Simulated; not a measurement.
# Ni4Er2, a composed functional: a self-consistent calculation at fixed positions

Program: an electronic-structure code (development build), plane waves with its own PAW datasets. The cell is a known structure type with other elements put in, at an estimated volume. It was generated, and needn't be a real material.

## Input

Lengths are in Å, energies in eV and positions fractional. Keys for the starting density, mixing and convergence are left out.

```yaml
crystal:
  lattice:
    - [0.0, 3.621073, 3.621073]
    - [3.621073, 0.0, 3.621073]
    - [3.621073, 3.621073, 0.0]
  atoms:
    - { symbol: Ni, position: [0.625, 0.625, 0.625] }
    - { symbol: Ni, position: [0.125, 0.625, 0.625] }
    - { symbol: Ni, position: [0.625, 0.625, 0.125] }
    - { symbol: Ni, position: [0.625, 0.125, 0.625] }
    - { symbol: Er, position: [0.0, 0.0, 0.0] }
    - { symbol: Er, position: [0.25, 0.25, 0.25] }
kpoints:
  mp_grid: { grid: [4, 4, 4], shift: [0.0, 0.0, 0.0] }
magnetization:
  spin_polarized: false
scf:
  occupations: { method: fermi_dirac }
  lower_state_search: "off"
hamiltonian:
  pseudopotentials: { kind: paw }
  xc: { exchange: { b88: 0.88, slater: 0.12 }, correlation: lda }
basis:
  ecutwfc: 420
```

## Result

- Free energy: -47780.0746 eV per cell, -7963.3458 eV per atom (its zero depends on the PAW datasets)
- Energy extrapolated to zero smearing: -47779.4397 eV per cell
- Valence electrons: 116
- k-points at the start of the run: 8
- Spin: not polarised

Electrons near each atom are the smooth valence density's integral over a sphere (radii in Å: Ni 1.38, Er 1.40). The spheres may overlap, only waves up to 11 Å⁻¹ are summed, and the values aren't ionic charges.

| Atom | Electrons |
|---|---|
| Ni 1 | 17.73 |
| Ni 2 | 17.73 |
| Ni 3 | 17.73 |
| Ni 4 | 17.73 |
| Er 5 | 20.21 |
| Er 6 | 20.21 |

Long-wave Fourier components of the smooth valence density, as its integral over the cell times exp(-iG·r), in electrons:

| h k l | d, Å | Re | Im |
|---|---|---|---|
| 1 1 1 | 4.181 | -4.58 | -4.58 |
| 0 0 1 | 4.181 | -4.58 | 4.58 |
| 0 1 0 | 4.181 | -4.58 | 4.58 |
| 1 0 0 | 4.181 | -4.58 | 4.58 |
| 1 1 2 | 2.561 | 26.0 | 0.00 |
| 1 2 1 | 2.561 | 26.0 | 0.00 |
| 1 -1 0 | 2.561 | 26.0 | 0.00 |
| 2 1 1 | 2.561 | 26.0 | 0.00 |
| 0 1 -1 | 2.561 | 26.0 | 0.00 |
| 1 0 -1 | 2.561 | 26.0 | 0.00 |
| 0 2 1 | 2.184 | 27.2 | 27.2 |
| 1 2 2 | 2.184 | 27.2 | -27.2 |
| 1 -1 1 | 2.184 | 27.2 | -27.2 |
| 1 -1 -1 | 2.184 | 27.2 | 27.2 |

This state isn't known to be the ground state.
